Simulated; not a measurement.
# YBi, LDA: a self-consistent calculation at fixed positions

Program: an electronic-structure code (development build), plane waves with its own PAW datasets. The cell is a known structure type with other elements put in, then strained and with its atoms displaced. It was generated, and needn't be a real material.

## Input

Lengths are in Å, energies in eV and positions fractional. Keys for the starting density, mixing and convergence are left out.

```yaml
crystal:
  lattice:
    - [-0.039575, 3.218507, 3.164112]
    - [3.179228, -0.008935, 3.133472]
    - [3.192398, 3.201037, -0.022105]
  atoms:
    - { symbol: "Y", position: [0.956582, 0.130211, 0.932863] }
    - { symbol: Bi, position: [0.513216, 0.450428, 0.588032] }
kpoints:
  mp_grid: { grid: [5, 5, 5], shift: [0.5, 0.5, 0.0] }
magnetization:
  spin_polarized: false
scf:
  occupations: { method: fermi_dirac, width: 0.064 }
  lower_state_search: "off"
hamiltonian:
  pseudopotentials: { kind: paw }
  xc: lda
basis:
  ecutwfc: 420
```

## Result

- Free energy: -15831.9891 eV per cell, -7915.9945 eV per atom (its zero depends on the PAW datasets)
- Energy extrapolated to zero smearing: -15831.9891 eV per cell
- Valence electrons: 26
- k-points at the start of the run: 63
- Spin: not polarised

Electrons near each atom are the smooth valence density's integral over a sphere (radii in Å: Y 1.40, Bi 1.40). The spheres may overlap, only waves up to 11 Å⁻¹ are summed, and the values aren't ionic charges.

| Atom | Electrons |
|---|---|
| Y 1 | 8.98 |
| Bi 2 | 13.21 |

Long-wave Fourier components of the smooth valence density, as the integral over the cell of the density times exp(-iG·r), in electrons:

| h k l | d, Å | Re | Im |
|---|---|---|---|
| 1 0 0 | 3.721 | -3.50 | 2.55 |
| 0 0 1 | 3.694 | -2.40 | 7.76 |
| 0 1 0 | 3.673 | -4.84 | -7.68 |
| 1 1 1 | 3.660 | -2.80 | 2.28 |
| 1 0 1 | 3.214 | 11.1 | -1.49 |
| 0 1 1 | 3.205 | 13.5 | -4.22 |
| 1 1 0 | 3.159 | 12.9 | -0.96 |
| 1 -1 0 | 2.279 | 6.66 | 1.13 |
| 1 0 -1 | 2.269 | 8.37 | 1.90 |
| 1 1 2 | 2.260 | 6.80 | -3.06 |
| 2 1 1 | 2.256 | 8.28 | -1.58 |
| 0 1 -1 | 2.250 | 4.59 | 0.67 |
| 1 2 1 | 2.232 | 7.31 | -2.93 |
| 1 -1 -1 | 1.944 | -1.85 | 1.08 |

This state isn't known to be the ground state.
